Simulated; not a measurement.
# Na3AlN6, a composed functional: a self-consistent calculation at fixed positions

Program: an electronic-structure code (development build), plane waves with its own PAW datasets. The cell is a known structure type with other elements put in, at an estimated volume. It was generated, and needn't be a real material.

## Input

Lengths are in Å, energies in eV and positions fractional. Keys for the starting density, mixing and convergence are left out.

```yaml
crystal:
  lattice:
    - [0.0, 3.788631, 3.788631]
    - [3.788631, 0.0, 3.788631]
    - [3.788631, 3.788631, 0.0]
  atoms:
    - { symbol: Na, position: [0.0, 0.0, 0.0] }
    - { symbol: Na, position: [0.25, 0.25, 0.25] }
    - { symbol: Na, position: [0.75, 0.75, 0.75] }
    - { symbol: Al, position: [0.5, 0.5, 0.5] }
    - { symbol: "N", position: [0.2838, 0.2838, 0.7162] }
    - { symbol: "N", position: [0.7162, 0.7162, 0.2838] }
    - { symbol: "N", position: [0.7162, 0.2838, 0.2838] }
    - { symbol: "N", position: [0.2838, 0.7162, 0.7162] }
    - { symbol: "N", position: [0.2838, 0.7162, 0.2838] }
    - { symbol: "N", position: [0.7162, 0.2838, 0.7162] }
kpoints:
  mp_grid: { grid: [3, 3, 3], shift: [0, 0, 0] }
magnetization:
  spin_polarized: false
scf:
  occupations: { method: methfessel_paxton, width: 0.0382 }
hamiltonian:
  pseudopotentials: { kind: paw }
  xc:
    exchange: pbe
    correlation: pbe
    exx: { coeff: 0.133, omega: 0.211 }
basis:
  ecutwfc: 420
```

## Result

The hybrid ran on the mesh above. Its free energy and density were then corrected to a 4×4×4 mesh, by adding the change that a PBE run showed between the two meshes.

- Free energy: -7277.3954 eV per cell, -727.7395 eV per atom (its zero depends on the PAW datasets)
- Valence electrons: 60
- k-points at the start of the run: 4
- Spin: not polarised

Electrons near each atom are the smooth valence density's integral over a sphere (radii in Å: Na 1.40, Al 1.40, N 1.02). The spheres may overlap, only waves up to 11 Å⁻¹ are summed, and the values aren't ionic charges.

| Atom | Electrons |
|---|---|
| Na 1 | 9.21 |
| Na 2 | 8.32 |
| Na 3 | 8.32 |
| Al 4 | 8.28 |
| N 5 | 4.59 |
| N 6 | 4.59 |
| N 7 | 4.59 |
| N 8 | 4.59 |
| N 9 | 4.59 |
| N 10 | 4.59 |

Long-wave Fourier components of the smooth valence density, as its integral over the cell times exp(-iG·r), in electrons:

| h k l | d, Å | Re | Im |
|---|---|---|---|
| 0 0 1 | 4.375 | 0.99 | 0.00 |
| 0 1 0 | 4.375 | 0.99 | 0.00 |
| 1 0 0 | 4.375 | 0.99 | 0.00 |
| 1 1 1 | 4.375 | 0.99 | 0.00 |
| 0 1 1 | 3.789 | 2.58 | 0.00 |
| 1 0 1 | 3.789 | 2.58 | 0.00 |
| 1 1 0 | 3.789 | 2.58 | 0.00 |
| 0 1 -1 | 2.679 | 14.6 | 0.00 |
| 1 0 -1 | 2.679 | 14.6 | 0.00 |
| 1 1 2 | 2.679 | 14.6 | 0.00 |
| 1 2 1 | 2.679 | 14.6 | 0.00 |
| 1 -1 0 | 2.679 | 14.6 | 0.00 |
| 2 1 1 | 2.679 | 14.6 | 0.00 |
| 0 1 2 | 2.285 | 6.48 | 0.00 |

This state isn't known to be the ground state.
